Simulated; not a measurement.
# In4Ni2S8, r2SCAN: a self-consistent calculation at fixed positions

Program: an electronic-structure code (development build), plane waves with its own PAW datasets. The cell is a slab in vacuum. It was generated, and needn't be a real material.

## Input

Lengths are in Å, energies in eV and positions fractional. Keys for the starting density, mixing and convergence are left out.

```yaml
crystal:
  lattice:
    - [7.29876, 0.0, 0.0]
    - [0.058058, -10.516276, 0.0]
    - [0.0, 0.0, 19.22672614]
  atoms:
    - { symbol: In, position: [0.366362, 0.739581, 0.44209295] }
    - { symbol: In, position: [0.873954, 0.731178, 0.44945576] }
    - { symbol: In, position: [0.123707, 0.490071, 0.55005973] }
    - { symbol: In, position: [0.596744, 0.991954, 0.55128498] }
    - { symbol: Ni, position: [0.129189, 0.112326, 0.46456763] }
    - { symbol: Ni, position: [0.608742, 0.354166, 0.45178003] }
    - { symbol: S, position: [0.878968, 0.50374, 0.45872183] }
    - { symbol: S, position: [0.360336, 0.983797, 0.45056461] }
    - { symbol: S, position: [0.632173, 0.23205, 0.55790705] }
    - { symbol: S, position: [0.130808, 0.262089, 0.55237493] }
    - { symbol: S, position: [0.367071, 0.497054, 0.4429637] }
    - { symbol: S, position: [0.857389, 0.992418, 0.46077701] }
    - { symbol: S, position: [0.141432, 0.727761, 0.53420032] }
    - { symbol: S, position: [0.619796, 0.755274, 0.54651552] }
kpoints:
  mp_grid: { grid: [3, 2, 1], shift: [0.5, 0.5, 0.0] }
magnetization:
  spin_polarized: false
scf:
  occupations: { method: gaussian, width: 0.0141 }
  lower_state_search: "off"
hamiltonian:
  pseudopotentials: { kind: paw }
  xc: r2scan
efield:
  axis: 3
  dipole_correction: true
basis:
  ecutwfc: 500
```

## Result

- Free energy: -41382.8119 eV per cell, -2955.9151 eV per atom (its zero depends on the PAW datasets)
- Energy extrapolated to zero smearing: -41382.8085 eV per cell
- Valence electrons: 136
- k-points at the start of the run: 3
- Spin: not polarised

Electrons near each atom are the smooth valence density's integral over a sphere (radii in Å: In 1.40, Ni 1.38, S 1.32). The spheres may overlap, only waves up to 11 Å⁻¹ are summed, and the values aren't ionic charges.

| Atom | Electrons |
|---|---|
| In 1 | 11.42 |
| In 2 | 11.41 |
| In 3 | 11.44 |
| In 4 | 11.38 |
| Ni 5 | 17.41 |
| Ni 6 | 17.12 |
| S 7 | 5.29 |
| S 8 | 5.32 |
| S 9 | 5.09 |
| S 10 | 5.19 |
| S 11 | 5.22 |
| S 12 | 5.18 |
| S 13 | 5.37 |
| S 14 | 5.25 |

Long-wave Fourier components of the smooth valence density, as its integral over the cell times exp(-iG·r), in electrons:

| h k l | d, Å | Re | Im |
|---|---|---|---|
| 0 0 1 | 19.227 | -128 | -9.63 |
| 0 1 0 | 10.516 | 0.02 | -0.36 |
| 0 0 2 | 9.613 | 105 | 18.0 |
| 0 1 1 | 9.226 | 2.21 | 2.03 |
| 0 1 -1 | 9.226 | -2.98 | -0.68 |
| 1 0 0 | 7.299 | -2.60 | -4.13 |
| 0 1 2 | 7.095 | -2.62 | -3.76 |
| 0 1 -2 | 7.095 | 5.35 | 0.73 |
| 1 0 1 | 6.824 | 1.20 | 5.02 |
| 1 0 -1 | 6.824 | 2.41 | 2.89 |
| 0 0 3 | 6.409 | -73.2 | -24.0 |
| 1 1 0 | 6.012 | -1.49 | 1.19 |
| 1 -1 0 | 5.981 | -2.57 | -1.94 |
| 1 0 2 | 5.813 | 1.22 | -5.32 |

This state isn't known to be the ground state.
